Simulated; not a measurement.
# Eu2Pb2In8, PBE: a self-consistent calculation at fixed positions

Program: an electronic-structure code (development build), plane waves with its own PAW datasets. The cell is a known structure type with other elements put in, at an estimated volume. It was generated, and needn't be a real material.

## Input

Lengths are in Å, energies in eV and positions fractional. Keys for the starting density, mixing and convergence are left out.

```yaml
crystal:
  lattice:
    - [4.781517, 0.0, 0.0]
    - [2.390759, -8.940124, 0.0]
    - [0.0, 0.0, -7.657303]
  atoms:
    - { symbol: Eu, position: [0.3748, 0.2504, 0.75] }
    - { symbol: Eu, position: [0.6252, 0.7496, 0.25] }
    - { symbol: Pb, position: [0.71906, 0.56188, 0.75] }
    - { symbol: Pb, position: [0.28094, 0.43812, 0.25] }
    - { symbol: In, position: [0.18587, 0.62826, 0.9552] }
    - { symbol: In, position: [0.81413, 0.37174, 0.4552] }
    - { symbol: In, position: [0.81413, 0.37174, 0.0448] }
    - { symbol: In, position: [0.18587, 0.62826, 0.5448] }
    - { symbol: In, position: [0.56541, 0.86918, 0.75] }
    - { symbol: In, position: [0.43459, 0.13082, 0.25] }
    - { symbol: In, position: [0.0, 0.0, 0.0] }
    - { symbol: In, position: [0.0, 0.0, 0.5] }
kpoints:
  mp_grid: { grid: [4, 2, 3], shift: [0.5, 0.5, 0.5] }
magnetization:
  spin_polarized: false
scf:
  occupations: { method: gaussian, width: 0.0101 }
  lower_state_search: "off"
hamiltonian:
  pseudopotentials: { kind: paw }
  xc: pbe
basis:
  ecutwfc: 420
```

## Result

- Free energy: -86113.5716 eV per cell, -7176.1310 eV per atom (its zero depends on the PAW datasets)
- Energy extrapolated to zero smearing: -86113.5706 eV per cell
- Valence electrons: 166
- k-points at the start of the run: 8
- Spin: not polarised

Electrons near each atom are the smooth valence density's integral over a sphere (radii in Å: Eu 1.40, Pb 1.40, In 1.40). The spheres may overlap, only waves up to 11 Å⁻¹ are summed, and the values aren't ionic charges.

| Atom | Electrons |
|---|---|
| Eu 1 | 14.70 |
| Eu 2 | 14.70 |
| Pb 3 | 12.32 |
| Pb 4 | 12.32 |
| In 5 | 11.56 |
| In 6 | 11.56 |
| In 7 | 11.56 |
| In 8 | 11.56 |
| In 9 | 11.44 |
| In 10 | 11.44 |
| In 11 | 11.34 |
| In 12 | 11.34 |

Long-wave Fourier components of the smooth valence density, as its integral over the cell times exp(-iG·r), in electrons:

| h k l | d, Å | Re | Im |
|---|---|---|---|
| 0 1 0 | 8.940 | -16.7 | 0.00 |
| 0 1 1 | 5.816 | -5.43 | 0.00 |
| 0 1 -1 | 5.816 | 5.43 | 0.00 |
| 1 0 0 | 4.619 | -4.68 | 0.00 |
| 1 1 0 | 4.619 | -4.70 | 0.00 |
| 0 2 0 | 4.470 | 6.18 | 0.00 |
| 1 0 1 | 3.955 | 0.08 | 0.00 |
| 1 0 -1 | 3.955 | -0.08 | 0.00 |
| 1 1 1 | 3.955 | -0.07 | 0.00 |
| 1 1 -1 | 3.955 | 0.07 | 0.00 |
| 0 2 1 | 3.860 | 4.91 | 0.00 |
| 0 2 -1 | 3.860 | -4.91 | 0.00 |
| 0 0 2 | 3.829 | -10.9 | 0.00 |
| 1 2 0 | 3.730 | 4.63 | 0.00 |

A later search on this cell and these settings reached a state 4.8 meV per atom lower, so the state above isn't the ground state.
